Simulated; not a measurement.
# Zr12Ru24, PBE: a self-consistent calculation at fixed positions

Program: an electronic-structure code (development build), plane waves with its own PAW datasets. The cell is a slab in vacuum. It was generated, and needn't be a real material.

## Input

Lengths are in Å, energies in eV and positions fractional. Keys for the starting density, mixing and convergence are left out.

```yaml
crystal:
  lattice:
    - [8.506502, 0.0, 0.0]
    - [0.135893, -13.125165, 0.0]
    - [0.0, 0.0, 21.7722185]
  atoms:
    - { symbol: Zr, position: [0.058691, 0.698671, 0.3906547] }
    - { symbol: Zr, position: [0.058613, 0.050701, 0.46739217] }
    - { symbol: Zr, position: [0.05094, 0.403962, 0.54252505] }
    - { symbol: Zr, position: [0.555748, 0.479771, 0.41576355] }
    - { symbol: Zr, position: [0.555247, 0.839383, 0.49212124] }
    - { symbol: Zr, position: [0.556405, 0.194495, 0.56799855] }
    - { symbol: Zr, position: [0.442454, 0.69777, 0.39369407] }
    - { symbol: Zr, position: [0.440514, 0.051294, 0.46632031] }
    - { symbol: Zr, position: [0.439639, 0.408474, 0.54455769] }
    - { symbol: Zr, position: [0.937629, 0.479609, 0.41310977] }
    - { symbol: Zr, position: [0.938753, 0.830598, 0.49255162] }
    - { symbol: Zr, position: [0.951607, 0.187733, 0.56677547] }
    - { symbol: Ru, position: [0.244807, 0.194283, 0.39040578] }
    - { symbol: Ru, position: [0.255466, 0.551997, 0.46136868] }
    - { symbol: Ru, position: [0.24866, 0.904334, 0.53898551] }
    - { symbol: Ru, position: [0.746525, 0.161485, 0.45431926] }
    - { symbol: Ru, position: [0.749765, 0.513907, 0.53342903] }
    - { symbol: Ru, position: [0.745348, 0.869803, 0.60907544] }
    - { symbol: Ru, position: [0.245494, 0.871953, 0.42723244] }
    - { symbol: Ru, position: [0.251102, 0.22404, 0.50542039] }
    - { symbol: Ru, position: [0.257436, 0.581832, 0.58012638] }
    - { symbol: Ru, position: [0.74621, 0.981572, 0.41558733] }
    - { symbol: Ru, position: [0.752428, 0.334262, 0.49225501] }
    - { symbol: Ru, position: [0.75254, 0.686955, 0.57100361] }
    - { symbol: Ru, position: [0.251623, 0.372516, 0.42924182] }
    - { symbol: Ru, position: [0.247814, 0.726587, 0.50791656] }
    - { symbol: Ru, position: [0.255197, 0.086714, 0.57976696] }
    - { symbol: Ru, position: [0.750116, 0.658466, 0.45379467] }
    - { symbol: Ru, position: [0.743992, 0.012491, 0.52984006] }
    - { symbol: Ru, position: [0.755649, 0.3679, 0.60959422] }
    - { symbol: Ru, position: [0.995819, 0.267207, 0.44386582] }
    - { symbol: Ru, position: [0.003918, 0.620201, 0.52041893] }
    - { symbol: Ru, position: [0.001757, 0.971562, 0.59457765] }
    - { symbol: Ru, position: [0.496766, 0.268871, 0.44379429] }
    - { symbol: Ru, position: [0.493534, 0.62198, 0.51551615] }
    - { symbol: Ru, position: [0.50683, 0.97411, 0.59148884] }
kpoints:
  mp_grid: { grid: [2, 2, 1], shift: [0.0, 0.0, 0.0] }
magnetization:
  spin_polarized: false
scf:
  occupations: { method: fermi_dirac }
  lower_state_search: "off"
hamiltonian:
  pseudopotentials: { kind: paw }
  xc: pbe
efield:
  axis: 3
  dipole_correction: true
basis:
  ecutwfc: 420
```

## Result

- Free energy: -191270.0380 eV per cell, -5313.0566 eV per atom (its zero depends on the PAW datasets)
- Energy extrapolated to zero smearing: -191269.2350 eV per cell
- Valence electrons: 528
- k-points at the start of the run: 4
- Spin: not polarised

Electrons near each atom are the smooth valence density's integral over a sphere (radii in Å: Zr 1.40, Ru 1.40). The spheres may overlap, only waves up to 11 Å⁻¹ are summed, and the values aren't ionic charges.

| Atom | Electrons |
|---|---|
| Zr 1 | 9.95 |
| Zr 2 | 10.03 |
| Zr 3 | 10.01 |
| Zr 4 | 10.00 |
| Zr 5 | 10.05 |
| Zr 6 | 10.00 |
| Zr 7 | 10.00 |
| Zr 8 | 10.05 |
| Zr 9 | 10.01 |
| Zr 10 | 9.94 |
| Zr 11 | 10.02 |
| Zr 12 | 10.02 |
| Ru 13 | 15.13 |
| Ru 14 | 15.42 |
| Ru 15 | 15.39 |
| Ru 16 | 15.39 |
| Ru 17 | 15.45 |
| Ru 18 | 15.12 |
| Ru 19 | 15.13 |
| Ru 20 | 15.50 |
| Ru 21 | 15.19 |
| Ru 22 | 15.02 |
| Ru 23 | 15.49 |
| Ru 24 | 15.22 |
| Ru 25 | 15.39 |
| Ru 26 | 15.56 |
| Ru 27 | 15.25 |
| Ru 28 | 15.25 |
| Ru 29 | 15.40 |
| Ru 30 | 15.01 |
| Ru 31 | 15.37 |
| Ru 32 | 15.36 |
| Ru 33 | 15.06 |
| Ru 34 | 15.36 |
| Ru 35 | 15.46 |
| Ru 36 | 15.21 |

Long-wave Fourier components of the smooth valence density, as its integral over the cell times exp(-iG·r), in electrons:

| h k l | d, Å | Re | Im |
|---|---|---|---|
| 0 0 1 | 21.772 | -478 | 1.44 |
| 0 1 0 | 13.125 | 2.23 | -5.61 |
| 0 1 1 | 11.241 | -7.58 | 22.7 |
| 0 1 -1 | 11.241 | 9.34 | -12.4 |
| 0 0 2 | 10.886 | 347 | -2.33 |
| 1 0 0 | 8.506 | -1.33 | -0.86 |
| 0 1 2 | 8.379 | 7.83 | -30.4 |
| 0 1 -2 | 8.379 | -25.5 | 23.6 |
| 1 0 1 | 7.923 | -22.5 | 1.67 |
| 1 0 -1 | 7.923 | 25.6 | 1.55 |
| 0 0 3 | 7.257 | -183 | 1.97 |
| 1 1 0 | 7.172 | -1.84 | -1.20 |
| 1 -1 0 | 7.105 | 0.91 | -0.40 |
| 1 1 1 | 6.812 | 5.36 | 2.30 |

This state isn't known to be the ground state.
